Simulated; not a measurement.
# Mg2V2As2, r2SCAN with spin-orbit coupling: a self-consistent calculation at fixed positions

Program: an electronic-structure code (development build), plane waves with its own PAW datasets. The cell is a known structure type with other elements put in, at an estimated volume. It was generated, and needn't be a real material.

## Input

Lengths are in Å, energies in eV and positions fractional. Keys for the starting density, mixing and convergence are left out.

```yaml
crystal:
  lattice:
    - [4.268778, 0.0, 0.0]
    - [0.0, 4.268778, 0.0]
    - [0.0, 0.0, 6.89067]
  atoms:
    - { symbol: Mg, position: [0.0, 0.0, 0.0] }
    - { symbol: Mg, position: [0.5, 0.5, 0.0] }
    - { symbol: V, position: [0.5, 0.0, 0.6539] }
    - { symbol: V, position: [0.0, 0.5, 0.3461] }
    - { symbol: As, position: [0.5, 0.0, 0.2234] }
    - { symbol: As, position: [0.0, 0.5, 0.7766] }
kpoints:
  mp_grid: { grid: [4, 4, 3], shift: [0.0, 0.0, 0.0] }
magnetization:
  noncollinear: true
  spin_orbit: true
scf:
  occupations: { method: fermi_dirac, width: 0.0768 }
hamiltonian:
  pseudopotentials: { kind: paw_fr }
  xc: r2scan
basis:
  ecutwfc: 500
```

## Result

- Free energy: -19404.8120 eV per cell, -3234.1353 eV per atom (its zero depends on the PAW datasets)
- Energy extrapolated to zero smearing: -19404.7021 eV per cell
- Valence electrons: 76
- k-points at the start of the run: 12
- Spin: spinor wavefunctions, with every site's spin moment under 0.01 μB

Electrons near each atom are the smooth valence density's integral over a sphere (radii in Å: Mg 1.40, V 1.40, As 1.40). The spheres may overlap, only waves up to 11 Å⁻¹ are summed, and the values aren't ionic charges.

| Atom | Electrons |
|---|---|
| Mg 1 | 9.14 |
| Mg 2 | 9.14 |
| V 3 | 11.54 |
| V 4 | 11.54 |
| As 5 | 14.12 |
| As 6 | 14.12 |

Long-wave Fourier components of the smooth valence density, as its integral over the cell times exp(-iG·r), in electrons:

| h k l | d, Å | Re | Im |
|---|---|---|---|
| 0 0 1 | 6.891 | 9.53 | 0.00 |
| 0 1 1 | 3.629 | 0.00 | -6.85 |
| 0 1 -1 | 3.629 | 0.00 | 6.85 |
| 1 0 1 | 3.629 | 0.00 | 6.85 |
| 1 0 -1 | 3.629 | 0.00 | -6.85 |
| 0 0 2 | 3.445 | -12.0 | 0.00 |
| 1 1 0 | 3.018 | -22.7 | 0.00 |
| 1 -1 0 | 3.018 | -22.7 | 0.00 |
| 1 1 1 | 2.765 | 19.2 | 0.00 |
| 1 1 -1 | 2.765 | 19.2 | 0.00 |
| 1 -1 1 | 2.765 | 19.2 | 0.00 |
| 1 -1 -1 | 2.765 | 19.2 | 0.00 |
| 0 1 2 | 2.681 | 0.00 | -20.2 |
| 0 1 -2 | 2.681 | 0.00 | 20.2 |

A later search on this cell and these settings reached a state 600 meV per atom lower, so the state above isn't the ground state.
